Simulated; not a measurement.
# LiGeIn, a composed functional: a self-consistent calculation at fixed positions

Program: an electronic-structure code (development build), plane waves with its own PAW datasets. The cell is a slab in vacuum. It was generated, and needn't be a real material.

## Input

Lengths are in Å, energies in eV and positions fractional. Keys for the starting density, mixing and convergence are left out.

```yaml
crystal:
  lattice:
    - [4.55041, 0.0, 0.0]
    - [-0.047663, 6.396897, 0.0]
    - [0.0, 0.0, 17.54013907]
  atoms:
    - { symbol: Li, position: [0.186371, 0.744364, 0.48460277] }
    - { symbol: Ge, position: [0.284462, 0.223665, 0.50139667] }
    - { symbol: In, position: [0.797554, 0.511056, 0.51539723] }
kpoints:
  mp_grid: { grid: [4, 3, 1], shift: [0.0, 0.5, 0.0] }
magnetization:
  spin_polarized: false
scf:
  occupations: { method: gaussian, width: 0.166 }
  lower_state_search: "off"
hamiltonian:
  pseudopotentials: { kind: paw }
  xc: { exchange: { b88: 0.5, pbe: 0.5 }, correlation: pbesol }
efield:
  axis: 3
  dipole_correction: true
  amplitude: 0.234
basis:
  ecutwfc: 420
```

## Result

- Free energy: -10125.8553 eV per cell, -3375.2851 eV per atom (its zero depends on the PAW datasets)
- Energy extrapolated to zero smearing: -10125.8190 eV per cell
- Valence electrons: 30
- k-points at the start of the run: 7
- Spin: not polarised

Electrons near each atom are the smooth valence density's integral over a sphere (radii in Å: Li 1.40, Ge 1.40, In 1.40). The spheres may overlap, only waves up to 11 Å⁻¹ are summed, and the values aren't ionic charges.

| Atom | Electrons |
|---|---|
| Li 1 | 2.52 |
| Ge 2 | 12.49 |
| In 3 | 11.38 |

Long-wave Fourier components of the smooth valence density, as the integral over the cell of the density times exp(-iG·r), in electrons:

| h k l | d, Å | Re | Im |
|---|---|---|---|
| 0 0 1 | 17.540 | -29.4 | 1.04 |
| 0 0 2 | 8.770 | 27.7 | -1.98 |
| 0 1 0 | 6.397 | -9.22 | -9.32 |
| 0 1 1 | 6.010 | 9.24 | 8.19 |
| 0 1 -1 | 6.010 | 8.76 | 10.2 |
| 0 0 3 | 5.847 | -25.3 | 2.73 |
| 0 1 2 | 5.168 | -8.86 | -6.97 |
| 0 1 -2 | 5.168 | -7.92 | -10.8 |
| 1 0 0 | 4.550 | 1.30 | -3.81 |
| 1 0 1 | 4.404 | -2.23 | 4.02 |
| 1 0 -1 | 4.404 | -0.29 | 3.67 |
| 0 0 4 | 4.385 | 22.6 | -3.25 |
| 0 1 3 | 4.316 | 8.17 | 5.77 |
| 0 1 -3 | 4.316 | 6.81 | 11.1 |

This state isn't known to be the ground state.
